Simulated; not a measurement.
# La3S3, a composed functional: a self-consistent calculation at fixed positions

Program: an electronic-structure code (development build), plane waves with its own PAW datasets. The cell is a slab in vacuum. It was generated, and needn't be a real material.

## Input

Lengths are in Å, energies in eV and positions fractional. Keys for the starting density, mixing and convergence are left out.

```yaml
crystal:
  lattice:
    - [4.167843, 0.0, 0.0]
    - [0.339833, -6.237775, 0.0]
    - [0.0, 0.0, 14.94916]
  atoms:
    - { symbol: La, position: [0.289827, 0.269535, 0.055181] }
    - { symbol: La, position: [0.711619, 0.804349, 0.234425] }
    - { symbol: La, position: [0.093429, 0.354211, 0.366687] }
    - { symbol: S, position: [0.262916, 0.715246, 0.06467] }
    - { symbol: S, position: [0.673677, 0.285702, 0.200291] }
    - { symbol: S, position: [0.181326, 0.788462, 0.338809] }
kpoints:
  mp_grid: { grid: [4, 3, 1], shift: [0.5, 0.5, 0.0] }
magnetization:
  spin_polarized: false
scf:
  occupations: { method: cold, width: 0.0295 }
  lower_state_search: "off"
hamiltonian:
  pseudopotentials: { kind: paw }
  xc: { exchange: b88, correlation: none }
basis:
  ecutwfc: 420
```

## Result

- Free energy: -21241.7801 eV per cell, -3540.2967 eV per atom (its zero depends on the PAW datasets)
- Energy extrapolated to zero smearing: -21241.7793 eV per cell
- Valence electrons: 51
- k-points at the start of the run: 6
- Spin: not polarised

Electrons near each atom are the smooth valence density's integral over a sphere (radii in Å: La 1.40, S 1.32). The spheres may overlap, only waves up to 11 Å⁻¹ are summed, and the values aren't ionic charges.

| Atom | Electrons |
|---|---|
| La 1 | 8.15 |
| La 2 | 8.26 |
| La 3 | 8.13 |
| S 4 | 5.22 |
| S 5 | 5.34 |
| S 6 | 5.52 |

Long-wave Fourier components of the smooth valence density, as its integral over the cell times exp(-iG·r), in electrons:

| h k l | d, Å | Re | Im |
|---|---|---|---|
| 0 0 1 | 14.949 | 7.94 | -34.5 |
| 0 0 2 | 7.475 | -5.83 | -0.84 |
| 0 1 0 | 6.238 | -4.32 | -1.71 |
| 0 1 1 | 5.757 | 1.98 | -0.04 |
| 0 1 -1 | 5.757 | -0.94 | -3.65 |
| 0 0 3 | 4.983 | 9.99 | -5.75 |
| 0 1 2 | 4.789 | -3.80 | -8.22 |
| 0 1 -2 | 4.789 | -1.72 | -4.51 |
| 1 0 0 | 4.162 | 1.41 | -7.15 |
| 1 0 1 | 4.009 | -6.15 | -4.44 |
| 1 0 -1 | 4.009 | -6.42 | -2.04 |
| 0 1 3 | 3.893 | -9.41 | 4.58 |
| 0 1 -3 | 3.893 | 4.25 | -4.86 |
| 0 0 4 | 3.737 | -0.67 | -7.75 |

This state isn't known to be the ground state.
